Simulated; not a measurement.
# Al4Ag4, r2SCAN: a self-consistent calculation at fixed positions

Program: an electronic-structure code (development build), plane waves with its own PAW datasets. The cell is strained, with displaced atoms. It was generated, and needn't be a real material.

## Input

Lengths are in Å, energies in eV and positions fractional. Keys for the starting density, mixing and convergence are left out.

```yaml
crystal:
  lattice:
    - [4.431485, 2.510901, 0.027845]
    - [-1.496411, 2.544242, 0.00148]
    - [-1.447084, 0.881706, 8.811444]
  atoms:
    - { symbol: Al, position: [0.217073, 0.44654, 0.12111] }
    - { symbol: Al, position: [0.664982, 0.827574, 0.109247] }
    - { symbol: Al, position: [0.295253, 0.036363, 0.890211] }
    - { symbol: Al, position: [0.787065, 0.568306, 0.895693] }
    - { symbol: Ag, position: [0.454186, 0.645579, 0.638827] }
    - { symbol: Ag, position: [0.934893, 0.152299, 0.636697] }
    - { symbol: Ag, position: [0.055257, 0.84062, 0.379665] }
    - { symbol: Ag, position: [0.553894, 0.293289, 0.373801] }
kpoints:
  mp_grid: { grid: [4, 6, 2], shift: [0.5, 0.5, 0.5] }
magnetization:
  spin_polarized: false
scf:
  occupations: { method: fermi_dirac }
  lower_state_search: "off"
hamiltonian:
  pseudopotentials: { kind: paw }
  xc: r2scan
basis:
  ecutwfc: 500
```

## Result

- Free energy: -32576.6537 eV per cell, -4072.0817 eV per atom (its zero depends on the PAW datasets)
- Energy extrapolated to zero smearing: -32576.6156 eV per cell
- Valence electrons: 88
- k-points at the start of the run: 24
- Spin: not polarised

Electrons near each atom are the smooth valence density's integral over a sphere (radii in Å: Al 1.40, Ag 1.40). The spheres may overlap, only waves up to 11 Å⁻¹ are summed, and the values aren't ionic charges.

| Atom | Electrons |
|---|---|
| Al 1 | 2.22 |
| Al 2 | 2.31 |
| Al 3 | 2.22 |
| Al 4 | 2.23 |
| Ag 5 | 18.16 |
| Ag 6 | 18.16 |
| Ag 7 | 18.12 |
| Ag 8 | 18.16 |

Long-wave Fourier components of the smooth valence density, as its integral over the cell times exp(-iG·r), in electrons:

| h k l | d, Å | Re | Im |
|---|---|---|---|
| 0 0 1 | 8.815 | -41.5 | 2.05 |
| 1 0 0 | 5.074 | -1.37 | 1.54 |
| 1 0 -1 | 4.569 | 0.90 | -1.03 |
| 0 0 2 | 4.407 | -3.21 | 0.32 |
| 1 0 1 | 4.245 | -1.88 | -0.97 |
| 1 0 -2 | 3.477 | -0.27 | -0.98 |
| 1 0 2 | 3.196 | 2.77 | 0.29 |
| 0 0 3 | 2.938 | 37.6 | -5.21 |
| 0 1 1 | 2.911 | -3.56 | -0.99 |
| 0 1 0 | 2.910 | 2.74 | -1.43 |
| 1 0 -3 | 2.642 | -0.29 | 1.97 |
| 0 1 2 | 2.639 | 1.79 | 4.20 |
| 0 1 -1 | 2.636 | -1.15 | 3.46 |
| 1 -1 -1 | 2.558 | 25.9 | -1.68 |

This state isn't known to be the ground state.
